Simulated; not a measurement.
# NdOs2Si2, PBEsol: a self-consistent calculation at fixed positions

Program: an electronic-structure code (development build), plane waves with its own PAW datasets. The cell is a known structure type with other elements put in, at an estimated volume. It was generated, and needn't be a real material.

## Input

Lengths are in Å, energies in eV and positions fractional. Keys for the starting density, mixing and convergence are left out.

```yaml
crystal:
  lattice:
    - [0.0, 4.160026, 0.0]
    - [4.160026, 0.0, 0.0]
    - [2.080013, 2.080013, -5.190266]
  atoms:
    - { symbol: Nd, position: [0.0, 0.0, 0.0] }
    - { symbol: Os, position: [0.75, 0.25, 0.5] }
    - { symbol: Os, position: [0.25, 0.75, 0.5] }
    - { symbol: Si, position: [0.3755, 0.3755, 0.249] }
    - { symbol: Si, position: [0.6245, 0.6245, 0.751] }
kpoints:
  mp_grid: { grid: [5, 5, 4], shift: [0.0, 0.0, 0.5] }
magnetization:
  spin_polarized: false
scf:
  occupations: { method: fermi_dirac }
  lower_state_search: "off"
hamiltonian:
  pseudopotentials: { kind: paw }
  xc: pbesol
basis:
  ecutwfc: 420
```

## Result

- Free energy: -30982.6089 eV per cell, -6196.5218 eV per atom (its zero depends on the PAW datasets)
- Energy extrapolated to zero smearing: -30982.3006 eV per cell
- Valence electrons: 54
- k-points at the start of the run: 30
- Spin: not polarised

Electrons near each atom are the smooth valence density's integral over a sphere (radii in Å: Nd 1.40, Os 1.40, Si 1.40). The spheres may overlap, only waves up to 11 Å⁻¹ are summed, and the values aren't ionic charges.

| Atom | Electrons |
|---|---|
| Nd 1 | 11.50 |
| Os 2 | 14.96 |
| Os 3 | 14.96 |
| Si 4 | 3.85 |
| Si 5 | 3.85 |

Long-wave Fourier components of the smooth valence density, as its integral over the cell times exp(-iG·r), in electrons:

| h k l | d, Å | Re | Im |
|---|---|---|---|
| 0 0 1 | 5.190 | -15.8 | 0.00 |
| 0 1 0 | 3.861 | 5.92 | 0.00 |
| 0 1 1 | 3.861 | 5.92 | 0.00 |
| 1 0 0 | 3.861 | 5.92 | 0.00 |
| 1 0 1 | 3.861 | 5.92 | 0.00 |
| 1 1 1 | 2.942 | -9.45 | 0.00 |
| 1 -1 0 | 2.942 | -9.45 | 0.00 |
| 0 1 2 | 2.660 | 6.51 | 0.00 |
| 0 1 -1 | 2.660 | 6.51 | 0.00 |
| 1 0 2 | 2.660 | 6.51 | 0.00 |
| 1 0 -1 | 2.660 | 6.51 | 0.00 |
| 0 0 2 | 2.595 | 19.1 | 0.00 |
| 1 1 0 | 2.559 | 20.1 | 0.00 |
| 1 1 2 | 2.559 | 20.1 | 0.00 |

This state isn't known to be the ground state.
